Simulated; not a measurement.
# CrRb2F6, PBE +U: a self-consistent calculation at fixed positions

Program: an electronic-structure code (development build), plane waves with its own PAW datasets. The cell is a known structure type with other elements put in, at an estimated volume. It was generated, and needn't be a real material.

## Input

Lengths are in Å, energies in eV and positions fractional. Keys for the starting density, mixing and convergence are left out.

```yaml
crystal:
  lattice:
    - [0.0, 4.26575118, 4.26575118]
    - [4.26575118, 0.0, 4.26575118]
    - [4.26575118, 4.26575118, 0.0]
  atoms:
    - { symbol: Cr, position: [0.0, 0.0, 0.0], spin: 2.0 }
    - { symbol: Rb, position: [0.25, 0.25, 0.25] }
    - { symbol: Rb, position: [0.75, 0.75, 0.75] }
    - { symbol: F, position: [0.780284612, 0.219715388, 0.219715388] }
    - { symbol: F, position: [0.219715388, 0.780284612, 0.780284612] }
    - { symbol: F, position: [0.219715388, 0.780284612, 0.219715388] }
    - { symbol: F, position: [0.780284612, 0.219715388, 0.780284612] }
    - { symbol: F, position: [0.219715388, 0.219715388, 0.780284612] }
    - { symbol: F, position: [0.780284612, 0.780284612, 0.219715388] }
kpoints:
  mp_grid: { grid: [4, 4, 4], shift: [0.0, 0.0, 0.0] }
magnetization:
  spin_polarized: true
scf:
  occupations: { method: fermi_dirac }
hamiltonian:
  pseudopotentials: { kind: paw }
  xc: pbe
  hubbard:
    projectors: all-electron-ortho-atomic
    sites: [{ species: Cr, l: d, u_eff: 4.6 }]
basis:
  ecutwfc: 420
```

## Result

- Free energy: -14767.1456 eV per cell, -1640.7940 eV per atom (its zero depends on the PAW datasets)
- Energy extrapolated to zero smearing: -14767.1454 eV per cell
- Valence electrons: 74
- k-points at the start of the run: 36 (the crystal's symmetry wasn't imposed)
- Spin: collinear
- Total spin moment of the cell: about 2.0 μB

Electrons near each atom are the smooth valence density's integral over a sphere (radii in Å: Cr 1.40, Rb 1.40, F 0.96). The spheres may overlap, only waves up to 11 Å⁻¹ are summed, and the values aren't ionic charges. The spin moments are the program's own, from other spheres that don't overlap.

| Atom | Electrons | Spin moment, μB |
|---|---|---|
| Cr 1 | 14.60 | 1.72 |
| Rb 2 | 7.46 | 0.00 |
| Rb 3 | 7.46 | 0.00 |
| F 4 | 6.70 | -0.01 |
| F 5 | 6.70 | -0.01 |
| F 6 | 6.70 | -0.01 |
| F 7 | 6.70 | -0.01 |
| F 8 | 6.70 | -0.01 |
| F 9 | 6.70 | -0.01 |

Eigenvalues of the Hubbard occupation matrices (spin up; spin down):

- Cr 1 3d: 0.28 0.36 0.36 0.98 0.98; 0.13 0.13 0.17 0.28 0.28

Long-wave Fourier components of the smooth valence density, as its integral over the cell times exp(-iG·r), in electrons:

| h k l | d, Å | Re | Im |
|---|---|---|---|
| 0 0 1 | 4.926 | 18.7 | 0.00 |
| 0 1 0 | 4.926 | 18.7 | 0.00 |
| 1 0 0 | 4.926 | 18.7 | 0.00 |
| 1 1 1 | 4.926 | 18.7 | 0.00 |
| 0 1 1 | 4.266 | 12.5 | 0.00 |
| 1 0 1 | 4.266 | 12.5 | 0.00 |
| 1 1 0 | 4.266 | 12.5 | 0.00 |
| 0 1 -1 | 3.016 | 8.12 | 0.00 |
| 1 0 -1 | 3.016 | 8.05 | 0.00 |
| 1 1 2 | 3.016 | 8.05 | 0.00 |
| 1 2 1 | 3.016 | 8.12 | 0.00 |
| 1 -1 0 | 3.016 | 8.12 | 0.00 |
| 2 1 1 | 3.016 | 8.05 | 0.00 |
| 0 1 2 | 2.572 | 6.48 | 0.00 |

This state isn't known to be the ground state.
